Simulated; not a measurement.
# Ni, a composed functional: a self-consistent calculation at fixed positions

Program: an electronic-structure code (development build), plane waves with its own PAW datasets. The cell is a known structure type with other elements put in, at an estimated volume. It was generated, and needn't be a real material.

## Input

Lengths are in Å, energies in eV and positions fractional. Keys for the starting density, mixing and convergence are left out.

```yaml
crystal:
  lattice:
    - [0.0, 1.704724, 1.704724]
    - [1.704724, 0.0, 1.704724]
    - [1.704724, 1.704724, 0.0]
  atoms:
    - { symbol: Ni, position: [0.0, 0.0, 0.0] }
kpoints:
  mp_grid: { grid: [6, 6, 6], shift: [0, 0, 0] }
magnetization:
  spin_polarized: false
scf:
  occupations: { method: cold, width: 0.0173 }
hamiltonian:
  pseudopotentials: { kind: paw }
  xc: { preset: r2scan0, exx: 0.312 }
basis:
  ecutwfc: 500
```

## Result

The hybrid ran on the mesh above. Its free energy and density were then corrected to a 9×9×9 mesh, by adding the change that an r2SCAN run showed between the two meshes.

- Free energy: -5840.9251 eV per cell, -5840.9251 eV per atom (its zero depends on the PAW datasets)
- Valence electrons: 18
- k-points at the start of the run: 16
- Spin: not polarised

Electrons near each atom are the smooth valence density's integral over a sphere (radii in Å: Ni 1.38). The spheres may overlap, only waves up to 11 Å⁻¹ are summed, and the values aren't ionic charges.

| Atom | Electrons |
|---|---|
| Ni 1 | 18.23 |

Long-wave Fourier components of the smooth valence density, as its integral over the cell times exp(-iG·r), in electrons:

| h k l | d, Å | Re | Im |
|---|---|---|---|
| 0 1 0 | 1.968 | 10.4 | 0.00 |
| 1 0 0 | 1.968 | 10.4 | 0.00 |
| 1 1 1 | 1.968 | 10.4 | 0.00 |
| 0 0 1 | 1.968 | 10.4 | 0.00 |
| 1 1 0 | 1.705 | 9.08 | 0.00 |
| 0 1 1 | 1.705 | 9.08 | 0.00 |
| 1 0 1 | 1.705 | 9.08 | 0.00 |
| 1 2 1 | 1.205 | 5.69 | 0.00 |
| 1 -1 0 | 1.205 | 5.69 | 0.00 |
| 2 1 1 | 1.205 | 5.69 | 0.00 |
| 0 1 -1 | 1.205 | 5.69 | 0.00 |
| 1 0 -1 | 1.205 | 5.69 | 0.00 |
| 1 1 2 | 1.205 | 5.69 | 0.00 |
| 1 2 0 | 1.028 | 4.14 | 0.00 |

A later search on this cell and these settings reached a state 38 meV per atom lower, so the state above isn't the ground state.
